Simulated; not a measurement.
# Cd2Mg6, a composed functional: a self-consistent calculation at fixed positions

Program: an electronic-structure code (development build), plane waves with its own PAW datasets. The cell matches entry 4123952 of the Crystallography Open Database, at 1.016 times its volume per atom.

## Input

Lengths are in Å, energies in eV and positions fractional. Keys for the starting density, mixing and convergence are left out.

```yaml
crystal:
  lattice:
    - [6.346735, 0.0, 0.0]
    - [-3.173368, 5.496436, 0.0]
    - [0.0, 0.0, 5.101114]
  atoms:
    - { symbol: Cd, position: [0.3333, 0.6667, 0.25] }
    - { symbol: Cd, position: [0.6666, 0.3333, 0.75] }
    - { symbol: Mg, position: [0.833, 0.666, 0.25] }
    - { symbol: Mg, position: [0.167, 0.833, 0.75] }
    - { symbol: Mg, position: [0.334, 0.167, 0.25] }
    - { symbol: Mg, position: [0.167, 0.334, 0.75] }
    - { symbol: Mg, position: [0.833, 0.167, 0.25] }
    - { symbol: Mg, position: [0.666, 0.833, 0.75] }
kpoints:
  mp_grid: { grid: [2, 2, 2], shift: [0, 0, 0] }
magnetization:
  spin_polarized: false
scf:
  occupations: { method: fermi_dirac }
hamiltonian:
  pseudopotentials: { kind: paw }
  xc: { preset: r2scan0, exx: 0.399 }
basis:
  ecutwfc: 500
```

## Result

The hybrid ran on the mesh above. Its free energy and density were then corrected to a 4×4×4 mesh, by adding the change that an r2SCAN run showed between the two meshes.

- Free energy: -28092.9486 eV per cell, -3511.6186 eV per atom (its zero depends on the PAW datasets)
- Valence electrons: 100
- k-points at the start of the run: 6
- Spin: not polarised

Electrons near each atom are the smooth valence density's integral over a sphere (radii in Å: Cd 1.40, Mg 1.40). The spheres may overlap, only waves up to 11 Å⁻¹ are summed, and the values aren't ionic charges.

| Atom | Electrons |
|---|---|
| Cd 1 | 18.79 |
| Cd 2 | 18.79 |
| Mg 3 | 8.85 |
| Mg 4 | 8.85 |
| Mg 5 | 8.85 |
| Mg 6 | 8.85 |
| Mg 7 | 8.85 |
| Mg 8 | 8.85 |

Long-wave Fourier components of the smooth valence density, as its integral over the cell times exp(-iG·r), in electrons:

| h k l | d, Å | Re | Im |
|---|---|---|---|
| 0 1 0 | 5.496 | -8.90 | 0.00 |
| 1 0 0 | 5.496 | -8.90 | -0.01 |
| 1 -1 0 | 5.496 | -8.90 | -0.01 |
| 0 1 1 | 3.739 | 13.1 | 0.00 |
| 0 1 -1 | 3.739 | -13.1 | 0.00 |
| 1 0 1 | 3.739 | -13.1 | -0.01 |
| 1 0 -1 | 3.739 | 13.1 | 0.01 |
| 1 -1 1 | 3.739 | 13.1 | 0.01 |
| 1 -1 -1 | 3.739 | -13.1 | -0.01 |
| 1 1 0 | 3.173 | 13.5 | 0.01 |
| 1 -2 0 | 3.173 | 13.5 | 0.01 |
| 2 -1 0 | 3.173 | 13.5 | 0.02 |
| 0 2 0 | 2.748 | -32.9 | 0.00 |
| 2 0 0 | 2.748 | -32.9 | -0.01 |

This state isn't known to be the ground state.
